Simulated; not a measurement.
# WCu2S4Bi, r2SCAN: a self-consistent calculation at fixed positions

Program: an electronic-structure code (development build), plane waves with its own PAW datasets. The cell is a crystal's, with a point defect. It was generated, and needn't be a real material.

## Input

Lengths are in Å, energies in eV and positions fractional. Keys for the starting density, mixing and convergence are left out.

```yaml
crystal:
  lattice:
    - [0.076332, 5.567379, 0.038181]
    - [5.902644, 0.076332, 0.090632]
    - [2.905681, 2.786549, -5.350139]
  atoms:
    - { symbol: W, position: [0.006504, 0.96688, 0.008679] }
    - { symbol: Cu, position: [0.027187, 0.48804, 0.988415] }
    - { symbol: Cu, position: [0.525126, 0.037876, 0.967549] }
    - { symbol: S, position: [0.358683, 0.348214, 0.783884] }
    - { symbol: S, position: [0.653705, 0.13294, 0.23309] }
    - { symbol: S, position: [0.897615, 0.854468, 0.796494] }
    - { symbol: S, position: [0.111128, 0.660718, 0.243787] }
    - { symbol: Bi, position: [0.54946, 0.786705, 0.721281] }
kpoints:
  mp_grid: { grid: [4, 4, 4], shift: [0.5, 0.0, 0.0] }
magnetization:
  spin_polarized: false
scf:
  occupations: { method: fermi_dirac, width: 0.0381 }
  lower_state_search: "off"
hamiltonian:
  pseudopotentials: { kind: paw }
  xc: r2scan
total_charge: -1
basis:
  ecutwfc: 500
```

## Result

- Free energy: -39683.5957 eV per cell, -4960.4495 eV per atom (its zero depends on the PAW datasets)
- Energy extrapolated to zero smearing: -39683.5885 eV per cell
- Valence electrons: 92
- k-points at the start of the run: 32
- Spin: not polarised

Electrons near each atom are the smooth valence density's integral over a sphere (radii in Å: W 1.40, Cu 1.40, S 1.32, Bi 1.40). The spheres may overlap, only waves up to 11 Å⁻¹ are summed, and the values aren't ionic charges.

| Atom | Electrons |
|---|---|
| W 1 | 13.12 |
| Cu 2 | 18.87 |
| Cu 3 | 18.91 |
| S 4 | 5.66 |
| S 5 | 5.45 |
| S 6 | 6.06 |
| S 7 | 5.67 |
| Bi 8 | 13.14 |

Long-wave Fourier components of the smooth valence density, as its integral over the cell times exp(-iG·r), in electrons:

| h k l | d, Å | Re | Im |
|---|---|---|---|
| 0 0 1 | 5.412 | 46.2 | 15.6 |
| 0 1 0 | 5.248 | 13.9 | 8.75 |
| 0 1 1 | 5.114 | 0.52 | -1.33 |
| 1 0 0 | 4.976 | 1.36 | 2.82 |
| 1 0 1 | 4.924 | 11.1 | -14.7 |
| 1 1 1 | 4.103 | -12.7 | 1.03 |
| 1 -1 0 | 3.996 | -21.7 | 8.32 |
| 1 1 0 | 3.319 | -25.3 | 13.3 |
| 1 -1 1 | 3.233 | -28.7 | 6.16 |
| 1 1 2 | 3.222 | -22.9 | -3.35 |
| 1 -1 -1 | 3.197 | -12.7 | -8.50 |
| 0 1 -1 | 3.121 | 13.5 | -7.29 |
| 1 0 -1 | 3.045 | 10.9 | 9.17 |
| 0 1 2 | 3.037 | 7.72 | -7.99 |

This state isn't known to be the ground state.
